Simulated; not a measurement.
# Yb2Na2O2, r2SCAN with spin-orbit coupling: a self-consistent calculation at fixed positions

Program: an electronic-structure code (development build), plane waves with its own PAW datasets. The cell is a known structure type with other elements put in, then strained and with its atoms displaced. It was generated, and needn't be a real material.

## Input

Lengths are in Å, energies in eV and positions fractional. Keys for the starting density, mixing and convergence are left out.

```yaml
crystal:
  lattice:
    - [3.417327, 0.015168, -0.003174]
    - [0.015168, 3.428591, -0.01881]
    - [-0.007559, -0.044795, 8.307595]
  atoms:
    - { symbol: Yb, position: [0.752265, 0.750804, 0.387018], spin: 1, spin_axis: [-0.00091, -0.00539, 0.99999] }
    - { symbol: Yb, position: [0.238156, 0.251366, 0.619513], spin: 1, spin_axis: [-0.00091, -0.00539, 0.99999] }
    - { symbol: Na, position: [0.251303, 0.252691, 0.177382] }
    - { symbol: Na, position: [0.756796, 0.747076, 0.818891] }
    - { symbol: O, position: [0.753042, 0.255907, 0.500418] }
    - { symbol: O, position: [0.249621, 0.754826, 0.499717] }
kpoints:
  mp_grid: { grid: [5, 5, 2], shift: [0.0, 0.5, 0.5] }
magnetization:
  noncollinear: true
  spin_orbit: true
scf:
  occupations: { method: fermi_dirac }
hamiltonian:
  pseudopotentials: { kind: paw_fr }
  xc: r2scan
basis:
  ecutwfc: 500
```

## Result

- Free energy: -31678.3748 eV per cell, -5279.7291 eV per atom (its zero depends on the PAW datasets)
- Energy extrapolated to zero smearing: -31678.2612 eV per cell
- Valence electrons: 78
- k-points at the start of the run: 50
- Spin: spinor wavefunctions
- Total spin moment of the cell: about (0.0, 0.0, 0.1) μB

Electrons near each atom are the smooth valence density's integral over a sphere (radii in Å: Yb 1.40, Na 1.40, O 0.95). The spheres may overlap, only waves up to 11 Å⁻¹ are summed, and the values aren't ionic charges. The spin moments are the program's own, under a smooth weight round each atom that overlaps its neighbours', so an atom can show some of a neighbour's spin and they needn't add up to the total.

| Atom | Electrons | Spin moment (x, y, z), μB |
|---|---|---|
| Yb 1 | 23.36 | 0.00, 0.00, 0.08 |
| Yb 2 | 23.25 | 0.00, 0.00, 0.07 |
| Na 3 | 8.42 | 0.00, 0.00, 0.00 |
| Na 4 | 8.45 | 0.00, 0.00, 0.00 |
| O 5 | 6.11 | 0.00, 0.00, 0.01 |
| O 6 | 6.11 | 0.00, 0.00, 0.01 |

Long-wave Fourier components of the smooth valence density, as its integral over the cell times exp(-iG·r), in electrons:

| h k l | d, Å | Re | Im |
|---|---|---|---|
| 0 0 1 | 8.307 | -37.8 | 0.78 |
| 0 0 2 | 4.154 | 5.40 | -0.40 |
| 0 1 0 | 3.428 | -0.33 | 0.00 |
| 1 0 0 | 3.417 | 1.91 | 0.04 |
| 0 1 -1 | 3.181 | -10.6 | -0.45 |
| 1 0 -1 | 3.162 | -11.6 | -1.65 |
| 1 0 1 | 3.158 | 9.34 | 0.36 |
| 0 1 1 | 3.157 | 10.5 | -0.78 |
| 0 0 3 | 2.769 | -2.91 | -1.55 |
| 0 1 -2 | 2.658 | 40.2 | 0.81 |
| 1 0 -2 | 2.641 | 39.9 | 1.69 |
| 1 0 2 | 2.637 | -39.7 | 0.35 |
| 0 1 2 | 2.630 | -39.7 | 1.22 |
| 1 1 0 | 2.431 | -32.6 | -0.69 |

This state isn't known to be the ground state.
